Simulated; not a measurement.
# C4Tb2, LDA +U: a self-consistent calculation at fixed positions

Program: an electronic-structure code (development build), plane waves with its own PAW datasets. The cell matches entry 1528324 of the Crystallography Open Database, at 0.974 times its volume per atom.

## Input

Lengths are in Å, energies in eV and positions fractional. Keys for the starting density, mixing and convergence are left out.

```yaml
crystal:
  lattice:
    - [-1.82267592, 1.82267592, 3.07545589]
    - [3.64535184, -3.64535184, 6.15091177]
    - [1.82267592, 1.82267592, -3.07545589]
  atoms:
    - { symbol: C, position: [0.396, 0.198, 0.0] }
    - { symbol: C, position: [0.396, 0.698, 0.0] }
    - { symbol: C, position: [0.604, 0.302, 0.0] }
    - { symbol: C, position: [0.604, 0.802, 0.0] }
    - { symbol: Tb, position: [0.0, 0.0, 0.0], spin: 6.0 }
    - { symbol: Tb, position: [0.0, 0.5, 0.0], spin: -6.0 }
kpoints:
  mp_grid: { grid: [6, 3, 7], shift: [0.5, 0.5, 0.0] }
magnetization:
  spin_polarized: true
scf:
  occupations: { method: fermi_dirac }
hamiltonian:
  pseudopotentials: { kind: paw }
  xc: lda
  hubbard:
    projectors: all-electron-ortho-atomic
    sites: [{ species: Tb, l: f, u_eff: 4.91 }]
basis:
  ecutwfc: 420
```

## Result

- Free energy: -20439.3521 eV per cell, -3406.5587 eV per atom (its zero depends on the PAW datasets)
- Energy extrapolated to zero smearing: -20439.3263 eV per cell
- Valence electrons: 54
- k-points at the start of the run: 63
- Spin: collinear
- Total spin moment of the cell: about 0.0 μB

Electrons near each atom are the smooth valence density's integral over a sphere (radii in Å: C 1.06, Tb 1.40). The spheres may overlap, only waves up to 11 Å⁻¹ are summed, and the values aren't ionic charges. The spin moments are the program's own, from other spheres that don't overlap.

| Atom | Electrons | Spin moment, μB |
|---|---|---|
| C 1 | 4.27 | -0.01 |
| C 2 | 4.27 | 0.01 |
| C 3 | 4.27 | 0.01 |
| C 4 | 4.27 | -0.01 |
| Tb 5 | 16.81 | 5.93 |
| Tb 6 | 16.81 | -5.93 |

Long-wave Fourier components of the smooth valence density, as its integral over the cell times exp(-iG·r), in electrons:

| h k l | d, Å | Re | Im |
|---|---|---|---|
| 1 0 -1 | 3.136 | 16.0 | 0.00 |
| 0 2 -1 | 3.136 | 16.0 | 0.00 |
| 1 0 0 | 3.136 | 16.0 | 0.00 |
| 0 2 0 | 3.136 | 16.0 | 0.00 |
| 1 2 -1 | 3.075 | 25.5 | 0.00 |
| 1 -2 0 | 2.578 | 28.2 | 0.00 |
| 0 0 1 | 2.578 | 28.3 | 0.00 |
| 1 2 -2 | 1.976 | 16.2 | 0.00 |
| 2 0 -1 | 1.976 | 16.2 | 0.00 |
| 0 4 -1 | 1.976 | 16.2 | 0.00 |
| 1 2 0 | 1.976 | 16.2 | 0.00 |
| 1 -2 1 | 1.823 | 17.2 | 0.00 |
| 1 -2 -1 | 1.823 | 17.2 | 0.00 |
| 2 2 -2 | 1.787 | 13.9 | 0.00 |

This state isn't known to be the ground state. An open f shell has many self-consistent states, and a run often ends in a higher one.
